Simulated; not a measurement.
# N, PBE: a self-consistent calculation at fixed positions

Program: an electronic-structure code (development build), plane waves with its own PAW datasets. The cell is a known structure type with other elements put in, then strained and with its atoms displaced. It was generated, and needn't be a real material.

## Input

Lengths are in Å, energies in eV and positions fractional. Keys for the starting density, mixing and convergence are left out.

```yaml
crystal:
  lattice:
    - [0.000533, 1.570448, 1.571446]
    - [1.571762, 9.9e-05, 1.571879]
    - [1.571461, 1.57058, 0.000401]
  atoms:
    - { symbol: "N", position: [0.981193, 0.942755, 0.095344] }
kpoints:
  mp_grid: { grid: [10, 10, 10], shift: [0.0, 0.0, 0.0] }
magnetization:
  spin_polarized: false
scf:
  occupations: { method: fermi_dirac }
  lower_state_search: "off"
hamiltonian:
  pseudopotentials: { kind: paw }
  xc: pbe
basis:
  ecutwfc: 420
```

## Result

- Free energy: -379.4576 eV per cell, -379.4576 eV per atom (its zero depends on the PAW datasets)
- Energy extrapolated to zero smearing: -379.4453 eV per cell
- Valence electrons: 5
- k-points at the start of the run: 504
- Spin: not polarised

Electrons near each atom are the smooth valence density's integral over a sphere (radii in Å: N 1.02). The spheres may overlap, only waves up to 11 Å⁻¹ are summed, and the values aren't ionic charges.

| Atom | Electrons |
|---|---|
| N 1 | 4.22 |

Long-wave Fourier components of the smooth valence density, as its integral over the cell times exp(-iG·r), in electrons:

| h k l | d, Å | Re | Im |
|---|---|---|---|
| 1 1 1 | 1.815 | 1.56 | -0.19 |
| 0 1 0 | 1.814 | 1.47 | 0.55 |
| 0 0 1 | 1.814 | 1.30 | -0.89 |
| 1 0 0 | 1.814 | 1.56 | 0.18 |
| 1 1 0 | 1.571 | 1.00 | 0.52 |
| 0 1 1 | 1.571 | 1.09 | -0.27 |
| 1 0 1 | 1.571 | 0.99 | -0.52 |
| 1 2 1 | 1.111 | 0.33 | 0.08 |
| 1 1 2 | 1.111 | 0.26 | -0.22 |
| 1 0 -1 | 1.111 | 0.26 | 0.22 |
| 0 1 -1 | 1.111 | 0.20 | 0.28 |
| 2 1 1 | 1.111 | 0.34 | 0.00 |
| 1 -1 0 | 1.111 | 0.33 | -0.08 |
| 2 2 1 | 0.948 | 0.13 | 0.05 |

This state isn't known to be the ground state.
